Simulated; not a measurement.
# Si4O2N4, r2SCAN: a self-consistent calculation at fixed positions

Program: an electronic-structure code (development build), plane waves with its own PAW datasets. The cell is a known structure type with other elements put in, at an estimated volume, with no exact symmetry. It was generated, and needn't be a real material.

## Input

Lengths are in Å, energies in eV and positions fractional. Keys for the starting density, mixing and convergence are left out.

```yaml
crystal:
  lattice:
    - [4.52921518, 2.79416759, 0.20288687]
    - [4.5987786, -2.90648487, 0.14566157]
    - [-0.19056396, -0.05051532, -4.93219412]
  atoms:
    - { symbol: Si, position: [0.331345, 0.024489, 0.733898] }
    - { symbol: Si, position: [0.657548, 0.982338, 0.22961] }
    - { symbol: Si, position: [0.973872, 0.672936, 0.728938] }
    - { symbol: Si, position: [0.02401, 0.332763, 0.228232] }
    - { symbol: O, position: [0.223822, 0.77688, 0.779204] }
    - { symbol: O, position: [0.799419, 0.221149, 0.276697] }
    - { symbol: "N", position: [0.332185, 0.092768, 0.374818] }
    - { symbol: "N", position: [0.662344, 0.897814, 0.872211] }
    - { symbol: "N", position: [0.917096, 0.656295, 0.368365] }
    - { symbol: "N", position: [0.098556, 0.346197, 0.875693] }
kpoints:
  mp_grid: { grid: [4, 4, 4], shift: [0.0, 0.0, 0.0] }
magnetization:
  spin_polarized: false
scf:
  occupations: { method: tetrahedron }
  lower_state_search: "off"
hamiltonian:
  pseudopotentials: { kind: paw }
  xc: r2scan
basis:
  ecutwfc: 500
```

## Result

- Free energy: -5244.4690 eV per cell, -524.4469 eV per atom (its zero depends on the PAW datasets)
- Valence electrons: 48
- k-points at the start of the run: 36
- Spin: not polarised

Electrons near each atom are the smooth valence density's integral over a sphere (radii in Å: Si 1.40, O 0.95, N 1.02). The spheres may overlap, only waves up to 11 Å⁻¹ are summed, and the values aren't ionic charges.

| Atom | Electrons |
|---|---|
| Si 1 | 5.43 |
| Si 2 | 4.98 |
| Si 3 | 5.57 |
| Si 4 | 5.99 |
| O 5 | 5.92 |
| O 6 | 5.93 |
| N 7 | 5.28 |
| N 8 | 5.35 |
| N 9 | 5.27 |
| N 10 | 5.23 |

Long-wave Fourier components of the smooth valence density, as the integral over the cell of the density times exp(-iG·r), in electrons:

| h k l | d, Å | Re | Im |
|---|---|---|---|
| 0 0 1 | 4.920 | 0.25 | -0.11 |
| 0 1 0 | 4.887 | 6.32 | 0.22 |
| 1 0 0 | 4.776 | 7.49 | -0.71 |
| 1 1 0 | 4.553 | -10.2 | -0.67 |
| 1 0 -1 | 3.532 | -9.63 | 1.39 |
| 0 1 -1 | 3.508 | 9.77 | 0.07 |
| 1 1 -1 | 3.478 | 0.50 | 0.29 |
| 0 1 1 | 3.429 | -9.94 | 0.04 |
| 1 0 1 | 3.331 | 8.72 | -0.69 |
| 1 1 1 | 3.220 | -0.95 | 0.09 |
| 1 -1 0 | 2.849 | -8.77 | 0.60 |
| 1 2 0 | 2.708 | -5.63 | -0.62 |
| 2 1 0 | 2.651 | -4.25 | 0.32 |
| 1 -1 -1 | 2.489 | 3.89 | 8.14 |

This state isn't known to be the ground state.
